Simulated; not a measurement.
# O4Ag2Cu2, PBE +U: a self-consistent calculation at fixed positions

Program: an electronic-structure code (development build), plane waves with its own PAW datasets. The cell matches entry 1509289 of the Crystallography Open Database, at 1.044 times its volume per atom.

## Input

Lengths are in Å, energies in eV and positions fractional. Keys for the starting density, mixing and convergence are left out.

```yaml
crystal:
  lattice:
    - [4.92107146, 1.42458929, -5.66607972]
    - [3.08147062, -1.42458929, 0.0]
    - [1.24186979, 1.42458929, 5.66607972]
  atoms:
    - { symbol: O, position: [0.22335, 0.1457, 0.92235] }
    - { symbol: O, position: [0.72335, 0.1457, 0.42235] }
    - { symbol: O, position: [0.27665, 0.8543, 0.57765] }
    - { symbol: O, position: [0.77665, 0.8543, 0.07765] }
    - { symbol: Ag, position: [0.0, 0.0, 0.0] }
    - { symbol: Ag, position: [0.5, 0.0, 0.5] }
    - { symbol: Cu, position: [0.0, 0.5, 0.5] }
    - { symbol: Cu, position: [0.5, 0.5, 0.0] }
kpoints:
  mp_grid: { grid: [4, 7, 4], shift: [0.5, 0.0, 0.5] }
magnetization:
  spin_polarized: true
scf:
  occupations: { method: fermi_dirac, width: 0.0399 }
hamiltonian:
  pseudopotentials: { kind: paw }
  xc: pbe
  hubbard:
    projectors: all-electron-ortho-atomic
    sites: [{ species: Cu, l: d, u_eff: 4.67 }]
basis:
  ecutwfc: 420
```

## Result

- Free energy: -30691.5334 eV per cell, -3836.4417 eV per atom (its zero depends on the PAW datasets)
- Energy extrapolated to zero smearing: -30691.5302 eV per cell
- Valence electrons: 100
- k-points at the start of the run: 56
- Spin: collinear, with every site's spin moment under 0.01 μB

Electrons near each atom are the smooth valence density's integral over a sphere (radii in Å: O 0.95, Ag 1.40, Cu 1.40). The spheres may overlap, only waves up to 11 Å⁻¹ are summed, and the values aren't ionic charges.

| Atom | Electrons |
|---|---|
| O 1 | 5.56 |
| O 2 | 5.56 |
| O 3 | 5.56 |
| O 4 | 5.56 |
| Ag 5 | 17.90 |
| Ag 6 | 17.90 |
| Cu 7 | 19.36 |
| Cu 8 | 19.36 |

Long-wave Fourier components of the smooth valence density, as its integral over the cell times exp(-iG·r), in electrons:

| h k l | d, Å | Re | Im |
|---|---|---|---|
| 1 0 -1 | 5.666 | -8.29 | 0.00 |
| 2 1 0 | 3.010 | -18.2 | 0.00 |
| 1 1 1 | 2.931 | 48.8 | 0.00 |
| 2 0 -2 | 2.833 | 38.7 | 0.00 |
| 1 0 1 | 2.562 | 4.94 | 0.00 |
| 0 1 0 | 2.562 | 4.94 | 0.00 |
| 2 0 0 | 2.463 | 33.3 | 0.00 |
| 1 1 -1 | 2.463 | 33.3 | 0.00 |
| 3 1 -1 | 2.450 | 59.1 | 0.00 |
| 0 1 2 | 2.326 | 9.13 | 0.00 |
| 0 0 2 | 2.225 | 51.5 | 0.00 |
| 1 -1 -1 | 2.225 | 51.5 | 0.00 |
| 3 0 -1 | 2.043 | -5.93 | 0.00 |
| 2 1 -2 | 2.043 | -5.93 | 0.00 |

This state isn't known to be the ground state.
